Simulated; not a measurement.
# Mn4Ge4Er3, PBE: a self-consistent calculation at fixed positions

Program: an electronic-structure code (development build), plane waves with its own PAW datasets. The cell is a crystal's, with a point defect. It was generated, and needn't be a real material.

## Input

Lengths are in Å, energies in eV and positions fractional. Keys for the starting density, mixing and convergence are left out.

```yaml
crystal:
  lattice:
    - [6.93255, -0.096027, 0.055571]
    - [-0.056125, 3.986319, 0.023038]
    - [0.064426, 0.045697, 8.147994]
  atoms:
    - { symbol: Mn, position: [0.095289, 0.243764, 0.086053] }
    - { symbol: Mn, position: [0.380506, 0.78424, 0.553268] }
    - { symbol: Mn, position: [0.630732, 0.269107, 0.437888] }
    - { symbol: Mn, position: [0.843419, 0.730355, 0.938981] }
    - { symbol: Ge, position: [0.258952, 0.23519, 0.37886] }
    - { symbol: Ge, position: [0.217243, 0.755344, 0.862401] }
    - { symbol: Ge, position: [0.771093, 0.292974, 0.124973] }
    - { symbol: Ge, position: [0.727649, 0.725341, 0.617746] }
    - { symbol: Er, position: [0.013174, 0.199356, 0.671827] }
    - { symbol: Er, position: [0.484579, 0.708748, 0.171963] }
    - { symbol: Er, position: [0.522838, 0.217669, 0.826886] }
kpoints:
  mp_grid: { grid: [3, 5, 3], shift: [0.5, 0.5, 0.0] }
magnetization:
  spin_polarized: false
scf:
  occupations: { method: fermi_dirac }
  lower_state_search: "off"
hamiltonian:
  pseudopotentials: { kind: paw }
  xc: pbe
basis:
  ecutwfc: 420
```

## Result

- Free energy: -69031.8437 eV per cell, -6275.6222 eV per atom (its zero depends on the PAW datasets)
- Energy extrapolated to zero smearing: -69030.8135 eV per cell
- Valence electrons: 182
- k-points at the start of the run: 23
- Spin: not polarised

Electrons near each atom are the smooth valence density's integral over a sphere (radii in Å: Mn 1.40, Ge 1.40, Er 1.40). The spheres may overlap, only waves up to 11 Å⁻¹ are summed, and the values aren't ionic charges.

| Atom | Electrons |
|---|---|
| Mn 1 | 14.26 |
| Mn 2 | 14.42 |
| Mn 3 | 14.37 |
| Mn 4 | 14.41 |
| Ge 5 | 12.96 |
| Ge 6 | 13.03 |
| Ge 7 | 13.26 |
| Ge 8 | 13.15 |
| Er 9 | 20.06 |
| Er 10 | 20.07 |
| Er 11 | 20.06 |

Long-wave Fourier components of the smooth valence density, as its integral over the cell times exp(-iG·r), in electrons:

| h k l | d, Å | Re | Im |
|---|---|---|---|
| 0 0 1 | 8.147 | 6.90 | 15.9 |
| 1 0 0 | 6.930 | -18.4 | 3.78 |
| 1 0 1 | 5.321 | 8.94 | 19.2 |
| 1 0 -1 | 5.237 | 14.6 | -8.67 |
| 0 0 2 | 4.073 | 3.60 | -15.7 |
| 0 1 0 | 3.985 | 1.19 | -16.1 |
| 0 1 1 | 3.596 | -12.8 | 19.6 |
| 0 1 -1 | 3.563 | 0.54 | -4.69 |
| 1 0 2 | 3.537 | 19.9 | -9.58 |
| 1 -1 0 | 3.497 | 2.42 | 9.07 |
| 1 0 -2 | 3.487 | -9.14 | 21.5 |
| 2 0 0 | 3.465 | 6.00 | -7.29 |
| 1 1 0 | 3.413 | 6.44 | -27.5 |
| 1 -1 -1 | 3.216 | -19.4 | -2.14 |

This state isn't known to be the ground state.
